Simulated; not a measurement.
# Nb3Mn3Si3, PBE: a self-consistent calculation at fixed positions

Program: an electronic-structure code (development build), plane waves with its own PAW datasets. The cell is strained, with displaced atoms. It was generated, and needn't be a real material.

## Input

Lengths are in Å, energies in eV and positions fractional. Keys for the starting density, mixing and convergence are left out.

```yaml
crystal:
  lattice:
    - [6.412237, 0.072328, -0.046356]
    - [-3.143481, 5.694554, -0.050999]
    - [-0.02567, -0.047432, 3.692881]
  atoms:
    - { symbol: Nb, position: [0.605429, 0.01577, 0.522186] }
    - { symbol: Nb, position: [0.384159, 0.415154, 0.535177] }
    - { symbol: Nb, position: [0.993125, 0.594396, 0.513973] }
    - { symbol: Mn, position: [0.216547, 0.006568, 0.030403] }
    - { symbol: Mn, position: [0.78269, 0.75741, 0.010863] }
    - { symbol: Mn, position: [0.98644, 0.215698, 0.012277] }
    - { symbol: Si, position: [0.323038, 0.67533, 0.97206] }
    - { symbol: Si, position: [0.705175, 0.337773, 0.985612] }
    - { symbol: Si, position: [0.014526, 0.999168, 0.467018] }
kpoints:
  mp_grid: { grid: [3, 3, 5], shift: [0.5, 0.5, 0.0] }
magnetization:
  spin_polarized: false
scf:
  occupations: { method: fermi_dirac }
  lower_state_search: "off"
hamiltonian:
  pseudopotentials: { kind: paw }
  xc: pbe
basis:
  ecutwfc: 420
```

## Result

- Free energy: -27263.3029 eV per cell, -3029.2559 eV per atom (its zero depends on the PAW datasets)
- Energy extrapolated to zero smearing: -27263.1512 eV per cell
- Valence electrons: 96
- k-points at the start of the run: 23
- Spin: not polarised

Electrons near each atom are the smooth valence density's integral over a sphere (radii in Å: Nb 1.40, Mn 1.40, Si 1.40). The spheres may overlap, only waves up to 11 Å⁻¹ are summed, and the values aren't ionic charges.

| Atom | Electrons |
|---|---|
| Nb 1 | 11.26 |
| Nb 2 | 11.23 |
| Nb 3 | 11.42 |
| Mn 4 | 15.02 |
| Mn 5 | 14.81 |
| Mn 6 | 15.01 |
| Si 7 | 3.68 |
| Si 8 | 3.81 |
| Si 9 | 4.42 |

Long-wave Fourier components of the smooth valence density, as its integral over the cell times exp(-iG·r), in electrons:

| h k l | d, Å | Re | Im |
|---|---|---|---|
| 0 1 0 | 5.728 | 9.60 | -0.66 |
| 1 0 0 | 5.647 | 14.0 | 1.00 |
| 1 -1 0 | 5.543 | 10.4 | -0.52 |
| 0 0 1 | 3.692 | 12.0 | -0.12 |
| 1 1 0 | 3.313 | -10.9 | -2.95 |
| 1 -2 0 | 3.250 | -15.4 | -5.19 |
| 2 -1 0 | 3.205 | -9.16 | -1.72 |
| 0 1 -1 | 3.140 | 15.5 | 3.71 |
| 1 0 -1 | 3.126 | 17.3 | 4.46 |
| 1 -1 1 | 3.073 | 14.7 | -3.62 |
| 1 -1 -1 | 3.072 | 18.4 | -0.29 |
| 0 1 1 | 3.068 | 15.9 | -3.49 |
| 1 0 1 | 3.056 | 15.6 | -1.85 |
| 0 2 0 | 2.864 | 2.54 | -5.71 |

This state isn't known to be the ground state.
